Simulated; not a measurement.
# Co2Pt2Cu2, a composed functional: a self-consistent calculation at fixed positions

Program: an electronic-structure code (development build), plane waves with its own PAW datasets. The cell is a known structure type with other elements put in, at an estimated volume. It was generated, and needn't be a real material.

## Input

Lengths are in Å, energies in eV and positions fractional. Keys for the starting density, mixing and convergence are left out.

```yaml
crystal:
  lattice:
    - [4.04231961, 0.0, 0.0]
    - [-2.02115981, 3.5007525, 0.0]
    - [0.0, 0.0, 5.20794206]
  atoms:
    - { symbol: Co, position: [0.3333, 0.6667, 0.75], spin: 3.0 }
    - { symbol: Co, position: [0.6666, 0.3333, 0.25], spin: -3.0 }
    - { symbol: Pt, position: [0.3333, 0.6667, 0.25] }
    - { symbol: Pt, position: [0.6666, 0.3333, 0.75] }
    - { symbol: Cu, position: [0.0, 0.0, 0.0], spin: 1.0 }
    - { symbol: Cu, position: [0.0, 0.0, 0.5], spin: -1.0 }
kpoints:
  mp_grid: { grid: [5, 5, 4], shift: [0, 0, 0] }
magnetization:
  spin_polarized: true
scf:
  occupations: { method: fermi_dirac, width: 0.1249 }
hamiltonian:
  pseudopotentials: { kind: paw }
  xc:
    exchange: pbe
    correlation: pbe
    exx: { coeff: 0.284, omega: 0.175 }
basis:
  ecutwfc: 420
```

## Result

- Free energy: -48547.1757 eV per cell, -8091.1960 eV per atom (its zero depends on the PAW datasets)
- Energy extrapolated to zero smearing: -48547.1465 eV per cell
- Valence electrons: 108
- k-points at the start of the run: 51
- Spin: collinear
- Total spin moment of the cell: about 0.0 μB

Electrons near each atom are the smooth valence density's integral over a sphere (radii in Å: Co 1.39, Pt 1.40, Cu 1.40). The spheres may overlap, only waves up to 11 Å⁻¹ are summed, and the values aren't ionic charges. The spin moments are the program's own, from other spheres that don't overlap.

| Atom | Electrons | Spin moment, μB |
|---|---|---|
| Co 1 | 17.04 | 2.29 |
| Co 2 | 17.04 | -2.29 |
| Pt 3 | 17.39 | -0.25 |
| Pt 4 | 17.39 | 0.25 |
| Cu 5 | 18.90 | 0.00 |
| Cu 6 | 18.90 | 0.00 |

Long-wave Fourier components of the smooth valence density, as its integral over the cell times exp(-iG·r), in electrons:

| h k l | d, Å | Re | Im |
|---|---|---|---|
| 0 1 0 | 3.501 | 5.36 | 0.00 |
| 1 -1 0 | 3.501 | 5.35 | -0.01 |
| 1 0 0 | 3.501 | 5.35 | -0.01 |
| 0 1 1 | 2.905 | -3.06 | 0.00 |
| 0 1 -1 | 2.905 | 3.06 | 0.00 |
| 1 -1 1 | 2.905 | -3.06 | 0.00 |
| 1 -1 -1 | 2.905 | 3.06 | 0.00 |
| 1 0 1 | 2.905 | 3.06 | 0.00 |
| 1 0 -1 | 2.905 | -3.06 | 0.00 |
| 0 0 2 | 2.604 | -14.7 | 0.00 |
| 0 1 2 | 2.089 | 40.5 | 0.00 |
| 0 1 -2 | 2.089 | 40.5 | 0.00 |
| 1 -1 2 | 2.089 | 40.5 | 0.01 |
| 1 -1 -2 | 2.089 | 40.5 | 0.01 |

This state isn't known to be the ground state.
